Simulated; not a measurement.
# Al2F10Mn2, r2SCAN: a self-consistent calculation at fixed positions

Program: an electronic-structure code (development build), plane waves with its own PAW datasets. The cell is strained, with displaced atoms. It was generated, and needn't be a real material.

## Input

Lengths are in Å, energies in eV and positions fractional. Keys for the starting density, mixing and convergence are left out.

```yaml
crystal:
  lattice:
    - [-9.380279, 0.081648, -0.016187]
    - [0.006075, -0.041449, 3.635059]
    - [-0.039113, 4.998328, 1.760508]
  atoms:
    - { symbol: Al, position: [0.747286, 0.807341, 0.419557] }
    - { symbol: Al, position: [0.246353, 0.238169, 0.585351] }
    - { symbol: F, position: [0.884145, 0.726823, 0.662601] }
    - { symbol: F, position: [0.108615, 0.364313, 0.334293] }
    - { symbol: F, position: [0.624357, 0.717019, 0.662793] }
    - { symbol: F, position: [0.385567, 0.368467, 0.331907] }
    - { symbol: F, position: [0.76146, 0.291562, 0.372559] }
    - { symbol: F, position: [0.249315, 0.660562, 0.595431] }
    - { symbol: F, position: [0.890472, 0.962154, 0.118454] }
    - { symbol: F, position: [0.109699, 0.080763, 0.867188] }
    - { symbol: F, position: [0.614119, 0.929639, 0.123984] }
    - { symbol: F, position: [0.382875, 0.072471, 0.872793] }
    - { symbol: Mn, position: [0.000769, 0.495401, 0.992374] }
    - { symbol: Mn, position: [0.508088, 0.508334, 0.006055] }
kpoints:
  mp_grid: { grid: [2, 5, 4], shift: [0.5, 0.5, 0.0] }
magnetization:
  spin_polarized: false
scf:
  occupations: { method: methfessel_paxton, width: 0.1612 }
  lower_state_search: "off"
hamiltonian:
  pseudopotentials: { kind: paw }
  xc: r2scan
basis:
  ecutwfc: 500
```

## Result

- Free energy: -16995.2436 eV per cell, -1213.9460 eV per atom (its zero depends on the PAW datasets)
- Energy extrapolated to zero smearing: -16995.2338 eV per cell
- Valence electrons: 106
- k-points at the start of the run: 20
- Spin: not polarised

Electrons near each atom are the smooth valence density's integral over a sphere (radii in Å: Al 1.40, F 0.96, Mn 1.40). The spheres may overlap, only waves up to 11 Å⁻¹ are summed, and the values aren't ionic charges.

| Atom | Electrons |
|---|---|
| Al 1 | 4.53 |
| Al 2 | 4.79 |
| F 3 | 6.80 |
| F 4 | 6.79 |
| F 5 | 6.83 |
| F 6 | 6.79 |
| F 7 | 6.85 |
| F 8 | 6.89 |
| F 9 | 6.75 |
| F 10 | 6.77 |
| F 11 | 6.75 |
| F 12 | 6.74 |
| Mn 13 | 14.18 |
| Mn 14 | 14.14 |

Long-wave Fourier components of the smooth valence density, as the integral over the cell of the density times exp(-iG·r), in electrons:

| h k l | d, Å | Re | Im |
|---|---|---|---|
| 1 0 0 | 9.379 | 1.32 | 1.07 |
| 0 0 1 | 5.018 | 18.1 | -0.52 |
| 2 0 0 | 4.690 | 16.5 | -0.49 |
| 1 0 1 | 4.456 | 5.90 | 2.33 |
| 1 0 -1 | 4.393 | -6.68 | 0.02 |
| 2 0 1 | 3.456 | 33.7 | -1.61 |
| 0 1 0 | 3.442 | -15.0 | 0.75 |
| 2 0 -1 | 3.397 | 32.2 | -1.10 |
| 0 1 1 | 3.393 | -15.5 | 1.64 |
| 1 -1 0 | 3.241 | 10.2 | 7.49 |
| 1 1 0 | 3.222 | -9.13 | 2.90 |
| 1 1 1 | 3.193 | 7.12 | -9.37 |
| 1 -1 -1 | 3.187 | -8.39 | -5.31 |
| 3 0 0 | 3.126 | 1.13 | 0.70 |

This state isn't known to be the ground state. Spin polarisation was switched off, and a magnetic state may lie much lower.
